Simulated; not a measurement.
# BiSe2Tl, LDA: a self-consistent calculation at fixed positions

Program: an electronic-structure code (development build), plane waves with its own PAW datasets. The cell is a known structure type with other elements put in, then strained and with its atoms displaced. It was generated, and needn't be a real material.

## Input

Lengths are in Å, energies in eV and positions fractional. Keys for the starting density, mixing and convergence are left out.

```yaml
crystal:
  lattice:
    - [1.233274, -4.03324, 0.060954]
    - [1.082744, -1.836921, -3.663331]
    - [7.734804, -0.068137, 0.275369]
  atoms:
    - { symbol: Bi, position: [0.442217, 0.55495, 0.511622] }
    - { symbol: Se, position: [0.761214, 0.756951, 0.748076] }
    - { symbol: Se, position: [0.211152, 0.254994, 0.227931] }
    - { symbol: Tl, position: [0.994959, 0.986205, 0.005373] }
kpoints:
  mp_grid: { grid: [5, 5, 3], shift: [0.5, 0.0, 0.0] }
magnetization:
  spin_polarized: false
scf:
  occupations: { method: gaussian, width: 0.0237 }
  lower_state_search: "off"
hamiltonian:
  pseudopotentials: { kind: paw }
  xc: lda
basis:
  ecutwfc: 420
```

## Result

- Free energy: -33999.9227 eV per cell, -8499.9807 eV per atom (its zero depends on the PAW datasets)
- Energy extrapolated to zero smearing: -33999.9227 eV per cell
- Valence electrons: 60
- k-points at the start of the run: 38
- Spin: not polarised

Electrons near each atom are the smooth valence density's integral over a sphere (radii in Å: Bi 1.40, Se 1.40, Tl 1.40). The spheres may overlap, only waves up to 11 Å⁻¹ are summed, and the values aren't ionic charges.

| Atom | Electrons |
|---|---|
| Bi 1 | 12.63 |
| Se 2 | 14.92 |
| Se 3 | 14.88 |
| Tl 4 | 11.25 |

Long-wave Fourier components of the smooth valence density, as its integral over the cell times exp(-iG·r), in electrons:

| h k l | d, Å | Re | Im |
|---|---|---|---|
| 0 0 1 | 7.343 | 0.25 | 0.68 |
| 0 1 0 | 3.707 | -0.43 | 3.90 |
| 0 0 2 | 3.671 | -6.37 | -5.55 |
| 1 0 0 | 3.613 | 3.29 | -2.69 |
| 1 1 1 | 3.582 | -6.47 | 0.53 |
| 1 0 1 | 3.576 | -6.24 | -1.17 |
| 1 1 0 | 3.455 | -6.48 | -0.06 |
| 0 1 1 | 3.453 | -7.47 | -4.10 |
| 0 1 -1 | 3.182 | 37.7 | -3.90 |
| 1 1 2 | 3.026 | 35.3 | 3.55 |
| 1 0 -1 | 2.987 | 35.5 | 3.93 |
| 1 0 2 | 2.925 | -6.53 | -3.27 |
| 1 1 -1 | 2.810 | 1.20 | 0.26 |
| 0 1 2 | 2.752 | -2.67 | 3.19 |

This state isn't known to be the ground state.
